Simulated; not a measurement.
# Ge2Tb2Ti2, PBE +U: a self-consistent calculation at fixed positions

Program: an electronic-structure code (development build), plane waves with its own PAW datasets. The cell is strained, with displaced atoms. It was generated, and needn't be a real material.

## Input

Lengths are in Å, energies in eV and positions fractional. Keys for the starting density, mixing and convergence are left out.

```yaml
crystal:
  lattice:
    - [4.05597, 0.004701, -0.04013]
    - [0.004701, 4.022567, 0.028033]
    - [-0.07586, 0.052993, 7.625354]
  atoms:
    - { symbol: Ge, position: [0.23287, 0.220287, 0.24062] }
    - { symbol: Ge, position: [0.723269, 0.760666, 0.752138] }
    - { symbol: Tb, position: [0.228377, 0.179424, 0.695351], spin: 6.0 }
    - { symbol: Tb, position: [0.826497, 0.824829, 0.357823], spin: 6.0 }
    - { symbol: Ti, position: [0.803237, 0.247331, 0.994714], spin: 1.0 }
    - { symbol: Ti, position: [0.270325, 0.733033, 0.98871], spin: 1.0 }
kpoints:
  mp_grid: { grid: [5, 5, 3], shift: [0.5, 0.5, 0.5] }
magnetization:
  spin_polarized: true
scf:
  occupations: { method: fermi_dirac }
hamiltonian:
  pseudopotentials: { kind: paw }
  xc: pbe
  hubbard:
    projectors: atomic
    sites:
      - { species: Tb, l: f, u_eff: 4.92 }
      - { species: Ti, l: d, u_eff: 3.23 }
basis:
  ecutwfc: 420
```

## Result

- Free energy: -33471.1889 eV per cell, -5578.5315 eV per atom (its zero depends on the PAW datasets)
- Energy extrapolated to zero smearing: -33471.1272 eV per cell
- Valence electrons: 90
- k-points at the start of the run: 38
- Spin: collinear
- Total spin moment of the cell: about 16.8 μB

Electrons near each atom are the smooth valence density's integral over a sphere (radii in Å: Ge 1.40, Tb 1.40, Ti 1.40). The spheres may overlap, only waves up to 11 Å⁻¹ are summed, and the values aren't ionic charges. The spin moments are the program's own, from other spheres that don't overlap.

| Atom | Electrons | Spin moment, μB |
|---|---|---|
| Ge 1 | 13.26 | -0.09 |
| Ge 2 | 13.34 | -0.10 |
| Tb 3 | 16.97 | 6.17 |
| Tb 4 | 16.83 | 6.06 |
| Ti 5 | 11.03 | 1.36 |
| Ti 6 | 10.99 | 1.35 |

Long-wave Fourier components of the smooth valence density, as its integral over the cell times exp(-iG·r), in electrons:

| h k l | d, Å | Re | Im |
|---|---|---|---|
| 0 0 1 | 7.624 | 6.19 | 3.99 |
| 1 0 0 | 4.055 | 9.51 | -2.04 |
| 0 1 0 | 4.022 | 14.4 | -0.10 |
| 0 0 2 | 3.812 | -18.3 | 5.43 |
| 1 0 -1 | 3.610 | -2.95 | 2.21 |
| 0 1 1 | 3.578 | -7.58 | -4.54 |
| 1 0 1 | 3.551 | -2.35 | -9.73 |
| 0 1 -1 | 3.537 | -4.72 | -3.21 |
| 1 1 0 | 2.859 | -20.3 | -3.17 |
| 1 -1 0 | 2.852 | 26.7 | 2.08 |
| 1 0 -2 | 2.805 | 16.7 | 2.19 |
| 0 1 2 | 2.786 | -25.1 | 6.73 |
| 1 0 2 | 2.750 | -17.0 | 9.59 |
| 0 1 -2 | 2.748 | 9.62 | 3.54 |

This state isn't known to be the ground state. An open f shell has many self-consistent states, and a run often ends in a higher one.
